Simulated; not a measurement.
# CeAs, a composed functional: a self-consistent calculation at fixed positions

Program: an electronic-structure code (development build), plane waves with its own PAW datasets. The cell is a known structure type with other elements put in, at an estimated volume. It was generated, and needn't be a real material.

## Input

Lengths are in Å, energies in eV and positions fractional. Keys for the starting density, mixing and convergence are left out.

```yaml
crystal:
  lattice:
    - [0.0, 3.073969, 3.073969]
    - [3.073969, 0.0, 3.073969]
    - [3.073969, 3.073969, 0.0]
  atoms:
    - { symbol: Ce, position: [0.5, 0.5, 0.5], spin: 1.0 }
    - { symbol: As, position: [0.0, 0.0, 0.0] }
kpoints:
  mp_grid: { grid: [3, 3, 3], shift: [0, 0, 0] }
magnetization:
  spin_polarized: true
scf:
  occupations: { method: fermi_dirac }
hamiltonian:
  pseudopotentials: { kind: paw }
  xc: { preset: r2scan0, exx: 0.096 }
basis:
  ecutwfc: 500
```

## Result

The hybrid ran on the mesh above. Its free energy and density were then corrected to a 5×5×5 mesh, by adding the change that an r2SCAN run showed between the two meshes.

- Free energy: -11457.1707 eV per cell, -5728.5853 eV per atom (its zero depends on the PAW datasets)
- Valence electrons: 27
- k-points at the start of the run: 4
- Spin: collinear
- Total spin moment of the cell: about 1.0 μB

Electrons near each atom are the smooth valence density's integral over a sphere (radii in Å: Ce 1.40, As 1.40). The spheres may overlap, only waves up to 11 Å⁻¹ are summed, and the values aren't ionic charges. The spin moments are the program's own, from other spheres that don't overlap.

| Atom | Electrons | Spin moment, μB |
|---|---|---|
| Ce 1 | 9.21 | 0.99 |
| As 2 | 14.24 | -0.03 |

Long-wave Fourier components of the smooth valence density, as its integral over the cell times exp(-iG·r), in electrons:

| h k l | d, Å | Re | Im |
|---|---|---|---|
| 0 0 1 | 3.550 | 5.44 | 0.00 |
| 0 1 0 | 3.550 | 5.44 | 0.00 |
| 1 0 0 | 3.550 | 5.44 | 0.00 |
| 1 1 1 | 3.550 | 5.44 | 0.00 |
| 0 1 1 | 3.074 | 15.1 | 0.00 |
| 1 0 1 | 3.074 | 15.1 | 0.00 |
| 1 1 0 | 3.074 | 15.1 | 0.00 |
| 0 1 -1 | 2.174 | 9.88 | 0.00 |
| 1 0 -1 | 2.174 | 9.88 | 0.00 |
| 1 1 2 | 2.174 | 9.88 | 0.00 |
| 1 -1 0 | 2.174 | 9.88 | 0.00 |
| 1 2 1 | 2.174 | 9.88 | 0.00 |
| 2 1 1 | 2.174 | 9.88 | 0.00 |
| 0 1 2 | 1.854 | 5.41 | 0.00 |

This state isn't known to be the ground state. A hybrid can settle in a wrong state on a partly filled d or f shell, so these values are doubtful.
